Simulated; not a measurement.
# PbCsBr3, a composed functional: a self-consistent calculation at fixed positions

Program: an electronic-structure code (development build), plane waves with its own PAW datasets. The cell is strained, with displaced atoms. It was generated, and needn't be a real material.

## Input

Lengths are in Å, energies in eV and positions fractional. Keys for the starting density, mixing and convergence are left out.

```yaml
crystal:
  lattice:
    - [5.658709, -0.011092, -0.070274]
    - [-0.011092, 5.446946, -0.161614]
    - [-0.070274, -0.161614, 5.859129]
  atoms:
    - { symbol: Pb, position: [0.440977, 0.472833, 0.519434] }
    - { symbol: Cs, position: [0.013092, 0.952937, 0.942278] }
    - { symbol: Br, position: [0.990135, 0.587358, 0.494988] }
    - { symbol: Br, position: [0.541315, 0.984241, 0.511684] }
    - { symbol: Br, position: [0.472874, 0.508219, 0.982264] }
kpoints:
  mp_grid: { grid: [3, 4, 3], shift: [0.0, 0.5, 0.0] }
magnetization:
  spin_polarized: false
scf:
  occupations: { method: fermi_dirac }
  lower_state_search: "off"
hamiltonian:
  pseudopotentials: { kind: paw }
  xc: { exchange: r2scan, correlation: pbesol }
basis:
  ecutwfc: 500
```

## Result

- Free energy: -26035.5037 eV per cell, -5207.1007 eV per atom (its zero depends on the PAW datasets)
- Energy extrapolated to zero smearing: -26035.5037 eV per cell
- Valence electrons: 44
- k-points at the start of the run: 18
- Spin: not polarised

Electrons near each atom are the smooth valence density's integral over a sphere (radii in Å: Pb 1.40, Cs 1.40, Br 1.40). The spheres may overlap, only waves up to 11 Å⁻¹ are summed, and the values aren't ionic charges.

| Atom | Electrons |
|---|---|
| Pb 1 | 11.99 |
| Cs 2 | 6.70 |
| Br 3 | 6.21 |
| Br 4 | 6.20 |
| Br 5 | 6.16 |

Long-wave Fourier components of the smooth valence density, as its integral over the cell times exp(-iG·r), in electrons:

| h k l | d, Å | Re | Im |
|---|---|---|---|
| 0 0 1 | 5.850 | -11.0 | 4.52 |
| 1 0 0 | 5.657 | -9.57 | -3.75 |
| 0 1 0 | 5.440 | -9.73 | 3.59 |
| 1 0 -1 | 4.118 | 8.26 | 1.23 |
| 0 1 -1 | 4.103 | 8.89 | -0.04 |
| 1 0 1 | 4.018 | 9.23 | 0.57 |
| 1 -1 0 | 3.931 | 9.96 | 0.13 |
| 1 1 0 | 3.912 | 8.69 | 8.94 |
| 0 1 1 | 3.875 | 8.01 | 0.79 |
| 1 1 -1 | 3.343 | 7.03 | -7.60 |
| 1 -1 1 | 3.300 | 4.53 | 1.05 |
| 1 -1 -1 | 3.227 | 4.15 | -3.56 |
| 1 1 1 | 3.168 | 4.63 | -2.84 |
| 0 0 2 | 2.925 | 17.4 | 0.54 |

This state isn't known to be the ground state.
